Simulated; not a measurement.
# CrRb2F6, PBE +U: a self-consistent calculation at fixed positions

Program: an electronic-structure code (development build), plane waves with its own PAW datasets. The cell is a known structure type with other elements put in, at an estimated volume. It was generated, and needn't be a real material.

## Input

Lengths are in Å, energies in eV and positions fractional. Keys for the starting density, mixing and convergence are left out.

```yaml
crystal:
  lattice:
    - [0.0, 4.24398071, 4.24398071]
    - [4.24398071, 0.0, 4.24398071]
    - [4.24398071, 4.24398071, 0.0]
  atoms:
    - { symbol: Cr, position: [0.0, 0.0, 0.0], spin: 2.0 }
    - { symbol: Rb, position: [0.25, 0.25, 0.25] }
    - { symbol: Rb, position: [0.75, 0.75, 0.75] }
    - { symbol: F, position: [0.784287259, 0.215712741, 0.215712741] }
    - { symbol: F, position: [0.215712741, 0.784287259, 0.784287259] }
    - { symbol: F, position: [0.215712741, 0.784287259, 0.215712741] }
    - { symbol: F, position: [0.784287259, 0.215712741, 0.784287259] }
    - { symbol: F, position: [0.215712741, 0.215712741, 0.784287259] }
    - { symbol: F, position: [0.784287259, 0.784287259, 0.215712741] }
kpoints:
  mp_grid: { grid: [4, 4, 4], shift: [0.0, 0.0, 0.0] }
magnetization:
  spin_polarized: true
scf:
  occupations: { method: fermi_dirac, width: 0.0326 }
hamiltonian:
  pseudopotentials: { kind: paw }
  xc: pbe
  hubbard:
    projectors: all-electron-ortho-atomic
    sites: [{ species: Cr, l: d, u_eff: 5.48 }]
basis:
  ecutwfc: 420
```

## Result

- Free energy: -14766.4914 eV per cell, -1640.7213 eV per atom (its zero depends on the PAW datasets)
- Energy extrapolated to zero smearing: -14766.4914 eV per cell
- Valence electrons: 74
- k-points at the start of the run: 36 (the crystal's symmetry wasn't imposed)
- Spin: collinear
- Total spin moment of the cell: about 2.0 μB

Electrons near each atom are the smooth valence density's integral over a sphere (radii in Å: Cr 1.40, Rb 1.40, F 0.96). The spheres may overlap, only waves up to 11 Å⁻¹ are summed, and the values aren't ionic charges. The spin moments are the program's own, from other spheres that don't overlap.

| Atom | Electrons | Spin moment, μB |
|---|---|---|
| Cr 1 | 15.18 | 1.67 |
| Rb 2 | 7.46 | 0.00 |
| Rb 3 | 7.46 | 0.00 |
| F 4 | 6.72 | -0.01 |
| F 5 | 6.72 | -0.01 |
| F 6 | 6.72 | -0.01 |
| F 7 | 6.72 | -0.01 |
| F 8 | 6.72 | -0.01 |
| F 9 | 6.72 | -0.01 |

Eigenvalues of the Hubbard occupation matrices (spin up; spin down):

- Cr 1 3d: 0.26 0.36 0.36 0.98 0.98; 0.13 0.13 0.17 0.29 0.29

Long-wave Fourier components of the smooth valence density, as its integral over the cell times exp(-iG·r), in electrons:

| h k l | d, Å | Re | Im |
|---|---|---|---|
| 0 0 1 | 4.901 | 19.6 | 0.00 |
| 0 1 0 | 4.901 | 19.7 | 0.00 |
| 1 0 0 | 4.901 | 19.6 | 0.00 |
| 1 1 1 | 4.901 | 19.6 | 0.00 |
| 0 1 1 | 4.244 | 12.8 | 0.00 |
| 1 0 1 | 4.244 | 12.8 | 0.00 |
| 1 1 0 | 4.244 | 12.8 | 0.00 |
| 0 1 -1 | 3.001 | 8.49 | 0.00 |
| 1 0 -1 | 3.001 | 8.42 | 0.00 |
| 1 1 2 | 3.001 | 8.42 | 0.00 |
| 1 2 1 | 3.001 | 8.49 | 0.00 |
| 1 -1 0 | 3.001 | 8.49 | 0.00 |
| 2 1 1 | 3.001 | 8.42 | 0.00 |
| 0 1 2 | 2.559 | 6.33 | 0.00 |

This state isn't known to be the ground state.
